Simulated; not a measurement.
# Pt6Bi2, PBE: a self-consistent calculation at fixed positions

Program: an electronic-structure code (development build), plane waves with its own PAW datasets. The cell is a known structure type with other elements put in, then strained and with its atoms displaced. It was generated, and needn't be a real material.

## Input

Lengths are in Å, energies in eV and positions fractional. Keys for the starting density, mixing and convergence are left out.

```yaml
crystal:
  lattice:
    - [0.003411, 0.056505, 6.662394]
    - [5.222155, -3.687754, 3.301726]
    - [5.296243, 3.797197, -3.296233]
  atoms:
    - { symbol: Pt, position: [0.514025, 0.010781, 0.490089] }
    - { symbol: Pt, position: [0.000554, 0.030272, 0.486891] }
    - { symbol: Pt, position: [0.505395, 0.522078, 0.009789] }
    - { symbol: Pt, position: [0.950225, 0.518099, 0.941014] }
    - { symbol: Bi, position: [0.463873, 0.012444, 0.985586] }
    - { symbol: Pt, position: [0.526451, 0.431334, 0.546916] }
    - { symbol: Pt, position: [0.021044, 0.459057, 0.576591] }
    - { symbol: Bi, position: [0.967826, 0.97681, 0.003424] }
kpoints:
  mp_grid: { grid: [4, 3, 3], shift: [0.0, 0.0, 0.0] }
magnetization:
  spin_polarized: false
scf:
  occupations: { method: fermi_dirac }
  lower_state_search: "off"
hamiltonian:
  pseudopotentials: { kind: paw }
  xc: pbe
basis:
  ecutwfc: 420
```

## Result

- Free energy: -99917.9870 eV per cell, -12489.7484 eV per atom (its zero depends on the PAW datasets)
- Energy extrapolated to zero smearing: -99917.7335 eV per cell
- Valence electrons: 138
- k-points at the start of the run: 19
- Spin: not polarised

Electrons near each atom are the smooth valence density's integral over a sphere (radii in Å: Pt 1.40, Bi 1.40). The spheres may overlap, only waves up to 11 Å⁻¹ are summed, and the values aren't ionic charges.

| Atom | Electrons |
|---|---|
| Pt 1 | 16.44 |
| Pt 2 | 16.43 |
| Pt 3 | 16.43 |
| Pt 4 | 16.46 |
| Bi 5 | 12.52 |
| Pt 6 | 16.40 |
| Pt 7 | 16.43 |
| Bi 8 | 12.52 |

Long-wave Fourier components of the smooth valence density, as its integral over the cell times exp(-iG·r), in electrons:

| h k l | d, Å | Re | Im |
|---|---|---|---|
| 0 0 1 | 6.188 | -5.40 | 15.3 |
| 0 1 0 | 6.068 | -5.08 | -9.89 |
| 1 1 0 | 5.630 | -1.02 | -1.84 |
| 1 0 -1 | 5.626 | 0.47 | -4.58 |
| 0 1 1 | 5.258 | -6.68 | 1.20 |
| 1 0 0 | 5.035 | -0.55 | 6.56 |
| 1 1 -1 | 4.950 | -0.78 | 5.73 |
| 0 1 -1 | 3.770 | -11.4 | 29.5 |
| 1 1 1 | 3.663 | 0.64 | -12.8 |
| 1 0 -2 | 3.628 | -4.25 | 0.15 |
| 1 -1 -1 | 3.611 | 0.57 | 2.72 |
| 1 2 0 | 3.581 | 0.86 | 3.38 |
| 2 1 -1 | 3.331 | -9.14 | 24.0 |
| 0 1 2 | 3.204 | -0.84 | 7.59 |

This state isn't known to be the ground state.
